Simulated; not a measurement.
# InLi2AuSc4Te4, r2SCAN: a self-consistent calculation at fixed positions

Program: an electronic-structure code (development build), plane waves with its own PAW datasets. The cell is a stack of two films. It was generated, and needn't be a real material.

## Input

Lengths are in Å, energies in eV and positions fractional. Keys for the starting density, mixing and convergence are left out.

```yaml
crystal:
  lattice:
    - [4.324306, -0.04476, -0.060388]
    - [0.067963, -6.56434, 0.011992]
    - [-0.136644, -0.017871, 9.771349]
  atoms:
    - { symbol: In, position: [0.21222, 0.72529, 0.113412] }
    - { symbol: Li, position: [0.716679, 0.974741, 0.111259] }
    - { symbol: Au, position: [0.738505, 0.466282, 0.122894] }
    - { symbol: Li, position: [0.222807, 0.234495, 0.117865] }
    - { symbol: Sc, position: [0.918931, 0.525275, 0.55785] }
    - { symbol: Sc, position: [0.433618, 0.519822, 0.901347] }
    - { symbol: Sc, position: [0.925692, 0.018634, 0.555475] }
    - { symbol: Sc, position: [0.427632, 0.003784, 0.899962] }
    - { symbol: Te, position: [0.435682, 0.765697, 0.435994] }
    - { symbol: Te, position: [0.926168, 0.760246, 0.784578] }
    - { symbol: Te, position: [0.943204, 0.262103, 0.312764] }
    - { symbol: Te, position: [0.452559, 0.266783, 0.673096] }
kpoints:
  mp_grid: { grid: [4, 3, 2], shift: [0.0, 0.5, 0.0] }
magnetization:
  spin_polarized: false
scf:
  occupations: { method: fermi_dirac }
  lower_state_search: "off"
hamiltonian:
  pseudopotentials: { kind: paw }
  xc: r2scan
basis:
  ecutwfc: 500
```

## Result

- Free energy: -55734.5285 eV per cell, -4644.5440 eV per atom (its zero depends on the PAW datasets)
- Energy extrapolated to zero smearing: -55734.4301 eV per cell
- Valence electrons: 146
- k-points at the start of the run: 14
- Spin: not polarised

Electrons near each atom are the smooth valence density's integral over a sphere (radii in Å: In 1.40, Li 1.40, Au 1.40, Sc 1.40, Te 1.40). The spheres may overlap, only waves up to 11 Å⁻¹ are summed, and the values aren't ionic charges.

| Atom | Electrons |
|---|---|
| In 1 | 11.62 |
| Li 2 | 2.78 |
| Au 3 | 18.15 |
| Li 4 | 3.17 |
| Sc 5 | 9.57 |
| Sc 6 | 9.73 |
| Sc 7 | 9.54 |
| Sc 8 | 9.57 |
| Te 9 | 14.23 |
| Te 10 | 14.40 |
| Te 11 | 14.42 |
| Te 12 | 14.36 |

Long-wave Fourier components of the smooth valence density, as its integral over the cell times exp(-iG·r), in electrons:

| h k l | d, Å | Re | Im |
|---|---|---|---|
| 0 0 1 | 9.768 | 0.44 | 2.99 |
| 0 1 0 | 6.563 | -15.8 | 6.76 |
| 0 1 1 | 5.458 | -16.7 | 16.9 |
| 0 1 -1 | 5.438 | -4.80 | -4.09 |
| 0 0 2 | 4.884 | 2.12 | -12.3 |
| 1 0 0 | 4.322 | 0.10 | 7.39 |
| 1 0 -1 | 3.994 | -15.4 | 6.27 |
| 0 1 2 | 3.926 | -9.22 | 28.5 |
| 1 0 1 | 3.912 | -5.16 | -12.9 |
| 0 1 -2 | 3.911 | 11.7 | -1.01 |
| 1 1 0 | 3.645 | 9.63 | -9.55 |
| 1 -1 0 | 3.576 | -8.43 | -11.9 |
| 1 1 -1 | 3.439 | 40.1 | 19.5 |
| 1 1 1 | 3.391 | -33.8 | -11.4 |

This state isn't known to be the ground state.
